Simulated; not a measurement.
# P2I4, a composed functional: a self-consistent calculation at fixed positions

Program: an electronic-structure code (development build), plane waves with its own PAW datasets. The cell is a slab in vacuum. It was generated, and needn't be a real material.

## Input

Lengths are in Å, energies in eV and positions fractional. Keys for the starting density, mixing and convergence are left out.

```yaml
crystal:
  lattice:
    - [7.256459, 0.0, 0.0]
    - [1.303646, -6.858799, 0.0]
    - [0.0, 0.0, 20.10998247]
  atoms:
    - { symbol: P, position: [0.129245, 0.225723, 0.57732435] }
    - { symbol: P, position: [0.183314, 0.917172, 0.53489137] }
    - { symbol: I, position: [0.788064, 0.255934, 0.54846641] }
    - { symbol: I, position: [0.510421, 0.826995, 0.56810125] }
    - { symbol: I, position: [0.300597, 0.343222, 0.49560573] }
    - { symbol: I, position: [0.813552, 0.743235, 0.42267566] }
kpoints:
  mp_grid: { grid: [3, 3, 1], shift: [0.5, 0.5, 0.0] }
magnetization:
  spin_polarized: false
scf:
  occupations: { method: gaussian, width: 0.1405 }
  lower_state_search: "off"
hamiltonian:
  pseudopotentials: { kind: paw }
  xc: { exchange: r2scan, correlation: pbesol }
efield:
  axis: 3
  dipole_correction: true
basis:
  ecutwfc: 500
```

## Result

- Free energy: -31671.8743 eV per cell, -5278.6457 eV per atom (its zero depends on the PAW datasets)
- Energy extrapolated to zero smearing: -31671.8626 eV per cell
- Valence electrons: 78
- k-points at the start of the run: 5
- Spin: not polarised

Electrons near each atom are the smooth valence density's integral over a sphere (radii in Å: P 1.39, I 1.40). The spheres may overlap, only waves up to 11 Å⁻¹ are summed, and the values aren't ionic charges.

| Atom | Electrons |
|---|---|
| P 1 | 4.61 |
| P 2 | 4.25 |
| I 3 | 15.06 |
| I 4 | 15.03 |
| I 5 | 15.16 |
| I 6 | 14.97 |

Long-wave Fourier components of the smooth valence density, as its integral over the cell times exp(-iG·r), in electrons:

| h k l | d, Å | Re | Im |
|---|---|---|---|
| 0 0 1 | 20.110 | -71.9 | 6.93 |
| 0 0 2 | 10.055 | 55.4 | -12.7 |
| 1 0 0 | 7.129 | -5.85 | 8.91 |
| 0 1 0 | 6.859 | 1.56 | -1.12 |
| 1 0 1 | 6.719 | 9.19 | -13.1 |
| 1 0 -1 | 6.719 | 2.12 | -0.77 |
| 0 0 3 | 6.703 | -33.6 | 16.4 |
| 0 1 1 | 6.492 | 6.32 | 7.09 |
| 0 1 -1 | 6.492 | -7.95 | -1.32 |
| 1 0 2 | 5.816 | -10.4 | 12.2 |
| 1 0 -2 | 5.816 | 0.24 | -9.12 |
| 0 1 2 | 5.666 | -13.4 | -15.0 |
| 0 1 -2 | 5.666 | 11.0 | -0.15 |
| 1 1 0 | 5.480 | -15.2 | -4.77 |

This state isn't known to be the ground state.
